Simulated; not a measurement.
# FeCl6Rb2K, r2SCAN: a self-consistent calculation at fixed positions

Program: an electronic-structure code (development build), plane waves with its own PAW datasets. The cell is a known structure type with other elements put in, then strained and with its atoms displaced. It was generated, and needn't be a real material.

## Input

Lengths are in Å, energies in eV and positions fractional. Keys for the starting density, mixing and convergence are left out.

```yaml
crystal:
  lattice:
    - [-0.021429, 4.905562, 4.902002]
    - [4.940726, -0.022236, 4.902809]
    - [4.933648, 4.899291, -0.015159]
  atoms:
    - { symbol: Fe, position: [0.968477, 0.002815, 0.002644] }
    - { symbol: Cl, position: [0.815383, 0.219516, 0.208541] }
    - { symbol: Cl, position: [0.204676, 0.831196, 0.17812] }
    - { symbol: Cl, position: [0.231349, 0.760773, 0.783646] }
    - { symbol: Cl, position: [0.792645, 0.231205, 0.766701] }
    - { symbol: Cl, position: [0.216178, 0.183933, 0.8044] }
    - { symbol: Cl, position: [0.797029, 0.761723, 0.178971] }
    - { symbol: Rb, position: [0.275006, 0.195182, 0.283948] }
    - { symbol: Rb, position: [0.769447, 0.762607, 0.713191] }
    - { symbol: K, position: [0.542217, 0.44929, 0.508893] }
kpoints:
  mp_grid: { grid: [3, 3, 3], shift: [0.0, 0.5, 0.5] }
magnetization:
  spin_polarized: false
scf:
  occupations: { method: gaussian, width: 0.114 }
  lower_state_search: "off"
hamiltonian:
  pseudopotentials: { kind: paw }
  xc: r2scan
basis:
  ecutwfc: 500
```

## Result

- Free energy: -19098.5012 eV per cell, -1909.8501 eV per atom (its zero depends on the PAW datasets)
- Energy extrapolated to zero smearing: -19098.4559 eV per cell
- Valence electrons: 85
- k-points at the start of the run: 14
- Spin: not polarised

Electrons near each atom are the smooth valence density's integral over a sphere (radii in Å: Fe 1.40, Cl 1.28, Rb 1.40, K 1.40). The spheres may overlap, only waves up to 11 Å⁻¹ are summed, and the values aren't ionic charges.

| Atom | Electrons |
|---|---|
| Fe 1 | 17.16 |
| Cl 2 | 6.40 |
| Cl 3 | 6.45 |
| Cl 4 | 6.30 |
| Cl 5 | 6.46 |
| Cl 6 | 6.41 |
| Cl 7 | 6.42 |
| Rb 8 | 7.45 |
| Rb 9 | 7.45 |
| K 10 | 8.00 |

Long-wave Fourier components of the smooth valence density, as its integral over the cell times exp(-iG·r), in electrons:

| h k l | d, Å | Re | Im |
|---|---|---|---|
| 0 1 0 | 5.697 | 18.0 | -2.26 |
| 1 0 0 | 5.696 | 15.8 | 4.15 |
| 0 0 1 | 5.686 | 14.2 | 1.04 |
| 1 1 1 | 5.663 | 12.3 | 2.45 |
| 0 1 1 | 4.948 | 19.0 | 0.76 |
| 1 0 1 | 4.913 | 20.3 | -0.95 |
| 1 1 0 | 4.910 | 19.9 | -1.24 |
| 1 -1 0 | 3.497 | 19.6 | -4.69 |
| 1 0 -1 | 3.490 | 21.2 | 0.54 |
| 1 2 1 | 3.480 | 19.5 | 0.37 |
| 0 1 -1 | 3.479 | 21.4 | 5.26 |
| 1 1 2 | 3.476 | 19.8 | 2.55 |
| 2 1 1 | 3.467 | 19.5 | -1.29 |
| 1 -1 -1 | 2.986 | 7.53 | 5.51 |

This state isn't known to be the ground state.
